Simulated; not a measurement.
# Rb2Hg2N6O12B, LDA: a self-consistent calculation at fixed positions

Program: an electronic-structure code (development build), plane waves with its own PAW datasets. The cell is a crystal's, with a point defect. It was generated, and needn't be a real material. It carries a charge of +2 e.

## Input

Lengths are in Å, energies in eV and positions fractional. Keys for the starting density, mixing and convergence are left out.

```yaml
crystal:
  lattice:
    - [10.915685, 0.092929, -0.17903]
    - [0.046465, 5.466803, -0.011867]
    - [-0.089515, -0.011867, 5.440335]
  atoms:
    - { symbol: Rb, position: [0.993071, 0.02159, 0.957579] }
    - { symbol: Rb, position: [0.493917, 0.984673, 0.991434] }
    - { symbol: Hg, position: [0.266237, 0.513718, 0.496044] }
    - { symbol: Hg, position: [0.755454, 0.510333, 0.508887] }
    - { symbol: "N", position: [0.995683, 0.497952, 0.484791] }
    - { symbol: "N", position: [0.506191, 0.526465, 0.504294] }
    - { symbol: "N", position: [0.243552, 0.011863, 0.478749] }
    - { symbol: "N", position: [0.746085, 0.996922, 0.488545] }
    - { symbol: "N", position: [0.258676, 0.517392, 0.986445] }
    - { symbol: "N", position: [0.755919, 0.492314, 0.019203] }
    - { symbol: O, position: [0.011866, 0.223077, 0.514072] }
    - { symbol: O, position: [0.502829, 0.250442, 0.501859] }
    - { symbol: O, position: [0.024691, 0.763539, 0.508193] }
    - { symbol: O, position: [0.495755, 0.762728, 0.491842] }
    - { symbol: O, position: [0.252554, 0.994907, 0.229989] }
    - { symbol: O, position: [0.743171, 0.982845, 0.258176] }
    - { symbol: O, position: [0.246992, 0.009669, 0.736676] }
    - { symbol: O, position: [0.761882, 0.994909, 0.768737] }
    - { symbol: O, position: [0.108217, 0.52566, 0.007079] }
    - { symbol: O, position: [0.63024, 0.484531, 0.003743] }
    - { symbol: O, position: [0.379917, 0.53108, 0.988917] }
    - { symbol: O, position: [0.882683, 0.524023, 0.008903] }
    - { symbol: B, position: [0.750232, 0.229033, 0.896545] }
kpoints:
  mp_grid: { grid: [2, 4, 4], shift: [0.0, 0.0, 0.0] }
magnetization:
  spin_polarized: false
scf:
  occupations: { method: fermi_dirac }
  lower_state_search: "off"
hamiltonian:
  pseudopotentials: { kind: paw }
  xc: lda
total_charge: 2
basis:
  ecutwfc: 420
```

## Result

- Free energy: -42403.8301 eV per cell, -1843.6448 eV per atom (its zero depends on the PAW datasets)
- Energy extrapolated to zero smearing: -42403.4618 eV per cell
- Valence electrons: 161
- k-points at the start of the run: 20
- Spin: not polarised

Electrons near each atom are the smooth valence density's integral over a sphere (radii in Å: Rb 1.40, Hg 1.40, N 1.02, O 0.95, B 1.15). The spheres may overlap, only waves up to 11 Å⁻¹ are summed, and the values aren't ionic charges.

| Atom | Electrons |
|---|---|
| Rb 1 | 7.45 |
| Rb 2 | 7.43 |
| Hg 3 | 18.39 |
| Hg 4 | 18.43 |
| N 5 | 4.61 |
| N 6 | 5.08 |
| N 7 | 5.04 |
| N 8 | 5.26 |
| N 9 | 4.84 |
| N 10 | 5.37 |
| O 11 | 5.37 |
| O 12 | 5.36 |
| O 13 | 5.37 |
| O 14 | 5.67 |
| O 15 | 5.52 |
| O 16 | 5.75 |
| O 17 | 5.47 |
| O 18 | 5.68 |
| O 19 | 5.23 |
| O 20 | 5.62 |
| O 21 | 5.62 |
| O 22 | 5.53 |
| B 23 | 3.27 |

Long-wave Fourier components of the smooth valence density, as the integral over the cell of the density times exp(-iG·r), in electrons:

| h k l | d, Å | Re | Im |
|---|---|---|---|
| 1 0 0 | 10.910 | -0.42 | 2.31 |
| 0 1 0 | 5.466 | -26.7 | 3.59 |
| 2 0 0 | 5.455 | -29.1 | 3.81 |
| 0 0 1 | 5.438 | -26.7 | 3.00 |
| 1 0 -1 | 4.932 | 3.04 | 1.11 |
| 1 1 0 | 4.920 | 5.16 | -2.21 |
| 1 -1 0 | 4.854 | -1.74 | 0.65 |
| 1 0 1 | 4.804 | 0.02 | 5.06 |
| 2 0 -1 | 3.916 | 14.5 | -0.80 |
| 2 1 0 | 3.894 | 12.1 | -4.70 |
| 0 1 -1 | 3.863 | 10.4 | -3.19 |
| 0 1 1 | 3.848 | 14.9 | -0.28 |
| 2 -1 0 | 3.829 | 14.6 | -3.52 |
| 2 0 1 | 3.790 | 11.8 | 1.61 |

This state isn't known to be the ground state.
